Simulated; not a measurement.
# CaTiO3, BLYP: a self-consistent calculation at fixed positions

Program: an electronic-structure code (development build), plane waves with its own PAW datasets. The cell matches entry 1011210 of the Crystallography Open Database, at 0.975 times its volume per atom.

## Input

Lengths are in Å, energies in eV and positions fractional. Keys for the starting density, mixing and convergence are left out.

```yaml
crystal:
  lattice:
    - [2.628801, 2.660533, 0.0]
    - [2.628801, -2.660533, 0.0]
    - [0.0, 0.0, -3.745372]
  atoms:
    - { symbol: Ca, position: [0.5, 0.5, 0.0] }
    - { symbol: Ti, position: [0.0, 0.0, 0.5] }
    - { symbol: O, position: [0.0, 0.0, 0.0] }
    - { symbol: O, position: [0.5, 0.0, 0.5] }
    - { symbol: O, position: [0.0, 0.5, 0.5] }
kpoints:
  mp_grid: { grid: [5, 5, 5], shift: [0.5, 0.5, 0.0] }
magnetization:
  spin_polarized: false
scf:
  occupations: { method: fermi_dirac }
  lower_state_search: "off"
hamiltonian:
  pseudopotentials: { kind: paw }
  xc: blyp
basis:
  ecutwfc: 420
```

## Result

- Free energy: -6044.6098 eV per cell, -1208.9220 eV per atom (its zero depends on the PAW datasets)
- Energy extrapolated to zero smearing: -6044.6098 eV per cell
- Valence electrons: 40
- k-points at the start of the run: 27
- Spin: not polarised

Electrons near each atom are the smooth valence density's integral over a sphere (radii in Å: Ca 1.40, Ti 1.40, O 0.95). The spheres may overlap, only waves up to 11 Å⁻¹ are summed, and the values aren't ionic charges.

| Atom | Electrons |
|---|---|
| Ca 1 | 8.45 |
| Ti 2 | 12.96 |
| O 3 | 5.84 |
| O 4 | 5.84 |
| O 5 | 5.84 |

Long-wave Fourier components of the smooth valence density, as its integral over the cell times exp(-iG·r), in electrons:

| h k l | d, Å | Re | Im |
|---|---|---|---|
| 0 0 1 | 3.745 | -6.85 | 0.00 |
| 0 1 0 | 3.740 | 6.84 | 0.00 |
| 1 0 0 | 3.740 | 6.84 | 0.00 |
| 1 -1 0 | 2.660 | 7.37 | 0.00 |
| 0 1 1 | 2.646 | -7.33 | 0.00 |
| 0 1 -1 | 2.646 | -7.33 | 0.00 |
| 1 0 1 | 2.646 | -7.33 | 0.00 |
| 1 0 -1 | 2.646 | -7.33 | 0.00 |
| 1 1 0 | 2.629 | 7.29 | 0.00 |
| 1 -1 1 | 2.169 | 8.99 | 0.00 |
| 1 -1 -1 | 2.169 | 8.99 | 0.00 |
| 1 1 1 | 2.152 | 8.89 | 0.00 |
| 1 1 -1 | 2.152 | 8.89 | 0.00 |
| 0 0 2 | 1.873 | 16.0 | 0.00 |

This state isn't known to be the ground state.
